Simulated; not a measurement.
# KH, revPBE: a self-consistent calculation at fixed positions

Program: an electronic-structure code (development build), plane waves with its own PAW datasets. The cell matches entry 9008653 of the Crystallography Open Database, at 1.034 times its volume per atom.

## Input

Lengths are in Å, energies in eV and positions fractional. Keys for the starting density, mixing and convergence are left out.

```yaml
crystal:
  lattice:
    - [0.0, 2.881636, 2.881636]
    - [2.881636, 0.0, 2.881636]
    - [2.881636, 2.881636, 0.0]
  atoms:
    - { symbol: K, position: [0.0, 0.0, 0.0] }
    - { symbol: H, position: [0.5, 0.5, 0.5] }
kpoints:
  mp_grid: { grid: [5, 5, 5], shift: [0.0, 0.0, 0.0] }
magnetization:
  spin_polarized: false
scf:
  occupations: { method: cold, width: 0.2266 }
  lower_state_search: "off"
hamiltonian:
  pseudopotentials: { kind: paw }
  xc: revpbe
basis:
  ecutwfc: 420
```

## Result

- Free energy: -1557.1970 eV per cell, -778.5985 eV per atom (its zero depends on the PAW datasets)
- Energy extrapolated to zero smearing: -1557.1970 eV per cell
- Valence electrons: 10
- k-points at the start of the run: 10
- Spin: not polarised

Electrons near each atom are the smooth valence density's integral over a sphere (radii in Å: K 1.40, H 0.66). The spheres may overlap, only waves up to 11 Å⁻¹ are summed, and the values aren't ionic charges.

| Atom | Electrons |
|---|---|
| K 1 | 7.83 |
| H 2 | 0.61 |

Long-wave Fourier components of the smooth valence density, as its integral over the cell times exp(-iG·r), in electrons:

| h k l | d, Å | Re | Im |
|---|---|---|---|
| 0 0 1 | 3.327 | 4.58 | 0.00 |
| 0 1 0 | 3.327 | 4.58 | 0.00 |
| 1 0 0 | 3.327 | 4.58 | 0.00 |
| 1 1 1 | 3.327 | 4.58 | 0.00 |
| 0 1 1 | 2.882 | 5.72 | 0.00 |
| 1 0 1 | 2.882 | 5.72 | 0.00 |
| 1 1 0 | 2.882 | 5.72 | 0.00 |
| 0 1 -1 | 2.038 | 3.51 | 0.00 |
| 1 0 -1 | 2.038 | 3.51 | 0.00 |
| 1 1 2 | 2.038 | 3.51 | 0.00 |
| 1 -1 0 | 2.038 | 3.51 | 0.00 |
| 1 2 1 | 2.038 | 3.51 | 0.00 |
| 2 1 1 | 2.038 | 3.51 | 0.00 |
| 0 1 2 | 1.738 | 1.84 | 0.00 |

This state isn't known to be the ground state.
